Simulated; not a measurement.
# Ag2O4Mn2, PBE: a self-consistent calculation at fixed positions

Program: an electronic-structure code (development build), plane waves with its own PAW datasets. The cell is a known structure type with other elements put in, at an estimated volume. It was generated, and needn't be a real material.

## Input

Lengths are in Å, energies in eV and positions fractional. Keys for the starting density, mixing and convergence are left out.

```yaml
crystal:
  lattice:
    - [2.86229697, 0.0, 0.0]
    - [-1.43114848, 2.47882249, 0.0]
    - [0.0, 0.0, 12.0767995]
  atoms:
    - { symbol: Ag, position: [0.3333, 0.6667, 0.25] }
    - { symbol: Ag, position: [0.6666, 0.3333, 0.75] }
    - { symbol: O, position: [0.3333, 0.6667, 0.0781] }
    - { symbol: O, position: [0.6666, 0.3333, 0.5781] }
    - { symbol: O, position: [0.3333, 0.6667, 0.4219] }
    - { symbol: O, position: [0.6667, 0.3334, 0.9219] }
    - { symbol: Mn, position: [0.0, 0.0, 0.0] }
    - { symbol: Mn, position: [0.0, 0.0, 0.5] }
kpoints:
  mp_grid: { grid: [7, 7, 2], shift: [0.0, 0.0, 0.0] }
magnetization:
  spin_polarized: false
scf:
  occupations: { method: fermi_dirac }
hamiltonian:
  pseudopotentials: { kind: paw }
  xc: pbe
basis:
  ecutwfc: 420
```

## Result

- Free energy: -25245.4675 eV per cell, -3155.6834 eV per atom (its zero depends on the PAW datasets)
- Energy extrapolated to zero smearing: -25245.2724 eV per cell
- Valence electrons: 92
- k-points at the start of the run: 50
- Spin: not polarised

Electrons near each atom are the smooth valence density's integral over a sphere (radii in Å: Ag 1.40, O 0.95, Mn 1.40). The spheres may overlap, only waves up to 11 Å⁻¹ are summed, and the values aren't ionic charges.

| Atom | Electrons |
|---|---|
| Ag 1 | 18.24 |
| Ag 2 | 18.24 |
| O 3 | 5.78 |
| O 4 | 5.78 |
| O 5 | 5.78 |
| O 6 | 5.78 |
| Mn 7 | 16.07 |
| Mn 8 | 16.08 |

Long-wave Fourier components of the smooth valence density, as its integral over the cell times exp(-iG·r), in electrons:

| h k l | d, Å | Re | Im |
|---|---|---|---|
| 0 0 2 | 6.038 | 5.35 | 0.00 |
| 0 0 4 | 3.019 | 39.3 | 0.00 |
| 0 1 0 | 2.479 | -0.16 | 0.00 |
| 1 0 0 | 2.479 | -0.16 | 0.00 |
| 1 -1 0 | 2.479 | -0.17 | -0.01 |
| 0 1 1 | 2.428 | 24.3 | 0.00 |
| 0 1 -1 | 2.428 | -24.3 | 0.00 |
| 1 0 1 | 2.428 | -24.3 | -0.01 |
| 1 0 -1 | 2.428 | 24.3 | 0.01 |
| 1 -1 1 | 2.428 | 24.3 | 0.01 |
| 1 -1 -1 | 2.428 | -24.3 | -0.01 |
| 0 1 2 | 2.293 | 23.0 | 0.00 |
| 0 1 -2 | 2.293 | 23.0 | 0.00 |
| 1 0 2 | 2.293 | 23.0 | 0.00 |

This state isn't known to be the ground state.
